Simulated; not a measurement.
# Sr2Se2O6, HSE06: a self-consistent calculation at fixed positions

Program: an electronic-structure code (development build), plane waves with its own PAW datasets. The cell is strained, with displaced atoms. It was generated, and needn't be a real material.

## Input

Lengths are in Å, energies in eV and positions fractional. Keys for the starting density, mixing and convergence are left out.

```yaml
crystal:
  lattice:
    - [6.640367, 0.014811, 0.006597]
    - [0.012342, 5.549295, 0.002259]
    - [-1.343615, -0.001252, 4.30436]
  atoms:
    - { symbol: Sr, position: [0.705776, 0.252826, 0.350641] }
    - { symbol: Sr, position: [0.303987, 0.746039, 0.654525] }
    - { symbol: Se, position: [0.158848, 0.246585, 0.048455] }
    - { symbol: Se, position: [0.842851, 0.744258, 0.935754] }
    - { symbol: O, position: [0.110777, 0.24176, 0.672553] }
    - { symbol: O, position: [0.889387, 0.756912, 0.327475] }
    - { symbol: O, position: [0.330782, 0.484746, 0.173009] }
    - { symbol: O, position: [0.673375, 0.983157, 0.832172] }
    - { symbol: O, position: [0.672567, 0.517332, 0.835048] }
    - { symbol: O, position: [0.329338, 0.014836, 0.171509] }
kpoints:
  mp_grid: { grid: [2, 2, 3], shift: [0, 0, 0] }
magnetization:
  spin_polarized: false
scf:
  occupations: { method: fermi_dirac }
hamiltonian:
  pseudopotentials: { kind: paw }
  xc: hse06
basis:
  ecutwfc: 420
```

## Result

The hybrid ran on the mesh above. Its free energy and density were then corrected to a 3×3×4 mesh, by adding the change that a PBE run showed between the two meshes.

- Free energy: -21441.6547 eV per cell, -2144.1655 eV per atom (its zero depends on the PAW datasets)
- Valence electrons: 88
- k-points at the start of the run: 8
- Spin: not polarised

Electrons near each atom are the smooth valence density's integral over a sphere (radii in Å: Sr 1.40, Se 1.40, O 0.95). The spheres may overlap, only waves up to 11 Å⁻¹ are summed, and the values aren't ionic charges.

| Atom | Electrons |
|---|---|
| Sr 1 | 7.96 |
| Sr 2 | 7.96 |
| Se 3 | 17.08 |
| Se 4 | 16.95 |
| O 5 | 5.86 |
| O 6 | 5.78 |
| O 7 | 5.77 |
| O 8 | 5.79 |
| O 9 | 5.84 |
| O 10 | 5.80 |

Long-wave Fourier components of the smooth valence density, as the integral over the cell of the density times exp(-iG·r), in electrons:

| h k l | d, Å | Re | Im |
|---|---|---|---|
| 1 0 0 | 6.341 | 8.65 | 0.16 |
| 0 1 0 | 5.549 | 0.03 | 0.15 |
| 0 0 1 | 4.306 | 21.6 | 1.06 |
| 1 0 -1 | 4.186 | 14.2 | -0.88 |
| 1 1 0 | 4.185 | -17.0 | -0.88 |
| 1 -1 0 | 4.167 | 17.9 | -0.28 |
| 0 1 1 | 3.403 | -10.0 | -0.33 |
| 0 1 -1 | 3.401 | 9.46 | -0.01 |
| 1 1 -1 | 3.346 | -27.2 | 0.39 |
| 1 -1 -1 | 3.339 | 26.5 | -1.33 |
| 2 0 0 | 3.170 | -25.3 | 0.78 |
| 1 0 1 | 3.153 | -2.59 | 0.29 |
| 2 0 -1 | 3.016 | -19.0 | -0.32 |
| 0 2 0 | 2.775 | -20.3 | -1.31 |

This state isn't known to be the ground state.
